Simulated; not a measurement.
# ZrO2, PBE: a self-consistent calculation at fixed positions

Program: an electronic-structure code (development build), plane waves with its own PAW datasets. The cell matches entry 1521753 of the Crystallography Open Database, at 1.036 times its volume per atom.

## Input

Lengths are in Å, energies in eV and positions fractional. Keys for the starting density, mixing and convergence are left out.

```yaml
crystal:
  lattice:
    - [0.0, 2.57519258, 2.57519258]
    - [2.57519258, 0.0, 2.57519258]
    - [2.57519258, 2.57519258, 0.0]
  atoms:
    - { symbol: Zr, position: [0.0, 0.0, 0.0] }
    - { symbol: O, position: [0.25, 0.25, 0.25] }
    - { symbol: O, position: [0.75, 0.75, 0.75] }
kpoints:
  mp_grid: { grid: [6, 6, 6], shift: [0.0, 0.0, 0.0] }
magnetization:
  spin_polarized: false
scf:
  occupations: { method: fermi_dirac }
  lower_state_search: "off"
hamiltonian:
  pseudopotentials: { kind: paw }
  xc: pbe
basis:
  ecutwfc: 420
```

## Result

- Free energy: -5323.8105 eV per cell, -1774.6035 eV per atom (its zero depends on the PAW datasets)
- Energy extrapolated to zero smearing: -5323.8105 eV per cell
- Valence electrons: 24
- k-points at the start of the run: 16
- Spin: not polarised

Electrons near each atom are the smooth valence density's integral over a sphere (radii in Å: Zr 1.40, O 0.95). The spheres may overlap, only waves up to 11 Å⁻¹ are summed, and the values aren't ionic charges.

| Atom | Electrons |
|---|---|
| Zr 1 | 10.06 |
| O 2 | 5.77 |
| O 3 | 5.77 |

Long-wave Fourier components of the smooth valence density, as its integral over the cell times exp(-iG·r), in electrons:

| h k l | d, Å | Re | Im |
|---|---|---|---|
| 0 0 1 | 2.974 | 5.79 | 0.00 |
| 0 1 0 | 2.974 | 5.79 | 0.00 |
| 1 0 0 | 2.974 | 5.79 | 0.00 |
| 1 1 1 | 2.974 | 5.79 | 0.00 |
| 0 1 1 | 2.575 | -3.32 | 0.00 |
| 1 0 1 | 2.575 | -3.32 | 0.00 |
| 1 1 0 | 2.575 | -3.32 | 0.00 |
| 0 1 -1 | 1.821 | 7.88 | 0.00 |
| 1 0 -1 | 1.821 | 7.88 | 0.00 |
| 1 1 2 | 1.821 | 7.88 | 0.00 |
| 1 2 1 | 1.821 | 7.88 | 0.00 |
| 1 -1 0 | 1.821 | 7.88 | 0.00 |
| 2 1 1 | 1.821 | 7.88 | 0.00 |
| 0 1 2 | 1.553 | 1.61 | 0.00 |

This state isn't known to be the ground state.
